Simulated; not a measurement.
# Sc10Pb6, RPBE: a self-consistent calculation at fixed positions

Program: an electronic-structure code (development build), plane waves with its own PAW datasets. The cell is a slab in vacuum. It was generated, and needn't be a real material.

## Input

Lengths are in Å, energies in eV and positions fractional. Keys for the starting density, mixing and convergence are left out.

```yaml
crystal:
  lattice:
    - [6.312731, 0.0, 0.0]
    - [-0.067199, 8.662056, 0.0]
    - [0.0, 0.0, 15.946474]
  atoms:
    - { symbol: Sc, position: [0.024196, 0.589752, 0.215235] }
    - { symbol: Sc, position: [0.514397, 0.053807, 0.34978] }
    - { symbol: Sc, position: [0.034466, 0.100889, 0.370437] }
    - { symbol: Sc, position: [0.484437, 0.582066, 0.215542] }
    - { symbol: Pb, position: [0.355212, 0.402503, 0.355082] }
    - { symbol: Pb, position: [0.729774, 0.76998, 0.326243] }
    - { symbol: Pb, position: [0.282509, 0.462587, 0.046535] }
    - { symbol: Pb, position: [0.710004, 0.244811, 0.24119] }
    - { symbol: Pb, position: [0.27267, 0.889988, 0.238892] }
    - { symbol: Pb, position: [0.750908, 0.680822, 0.048756] }
    - { symbol: Sc, position: [0.248139, 0.198153, 0.164499] }
    - { symbol: Sc, position: [0.782889, 0.958435, 0.169732] }
    - { symbol: Sc, position: [0.238305, 0.807023, 0.052093] }
    - { symbol: Sc, position: [0.71385, 0.481027, 0.414899] }
    - { symbol: Sc, position: [0.269874, 0.72254, 0.415685] }
    - { symbol: Sc, position: [0.735041, 0.289993, 0.07263] }
kpoints:
  mp_grid: { grid: [3, 2, 1], shift: [0.5, 0.5, 0.0] }
magnetization:
  spin_polarized: false
scf:
  occupations: { method: fermi_dirac, width: 0.0107 }
  lower_state_search: "off"
hamiltonian:
  pseudopotentials: { kind: paw }
  xc: rpbe
basis:
  ecutwfc: 420
```

## Result

- Free energy: -92927.5589 eV per cell, -5807.9724 eV per atom (its zero depends on the PAW datasets)
- Energy extrapolated to zero smearing: -92927.5505 eV per cell
- Valence electrons: 194
- k-points at the start of the run: 3
- Spin: not polarised

Electrons near each atom are the smooth valence density's integral over a sphere (radii in Å: Sc 1.40, Pb 1.40). The spheres may overlap, only waves up to 11 Å⁻¹ are summed, and the values aren't ionic charges.

| Atom | Electrons |
|---|---|
| Sc 1 | 9.40 |
| Sc 2 | 9.63 |
| Sc 3 | 9.31 |
| Sc 4 | 9.55 |
| Pb 5 | 12.29 |
| Pb 6 | 12.28 |
| Pb 7 | 12.10 |
| Pb 8 | 12.33 |
| Pb 9 | 12.29 |
| Pb 10 | 12.06 |
| Sc 11 | 9.35 |
| Sc 12 | 9.43 |
| Sc 13 | 9.30 |
| Sc 14 | 9.50 |
| Sc 15 | 9.30 |
| Sc 16 | 9.36 |

Long-wave Fourier components of the smooth valence density, as its integral over the cell times exp(-iG·r), in electrons:

| h k l | d, Å | Re | Im |
|---|---|---|---|
| 0 0 1 | 15.947 | 16.2 | -133 |
| 0 1 0 | 8.662 | -13.9 | 11.9 |
| 0 0 2 | 7.973 | -23.1 | 2.50 |
| 0 1 1 | 7.612 | -4.32 | 3.80 |
| 0 1 -1 | 7.612 | -11.8 | 4.34 |
| 1 0 0 | 6.312 | -17.7 | -1.49 |
| 1 0 1 | 5.869 | 6.52 | 13.3 |
| 1 0 -1 | 5.869 | 4.56 | -13.2 |
| 0 1 2 | 5.866 | -20.9 | 8.63 |
| 0 1 -2 | 5.866 | -19.4 | 4.17 |
| 0 0 3 | 5.316 | 25.2 | -26.7 |
| 1 -1 0 | 5.120 | 4.85 | -3.01 |
| 1 1 0 | 5.083 | 14.1 | 4.93 |
| 1 0 2 | 4.949 | 5.53 | -14.0 |

This state isn't known to be the ground state.
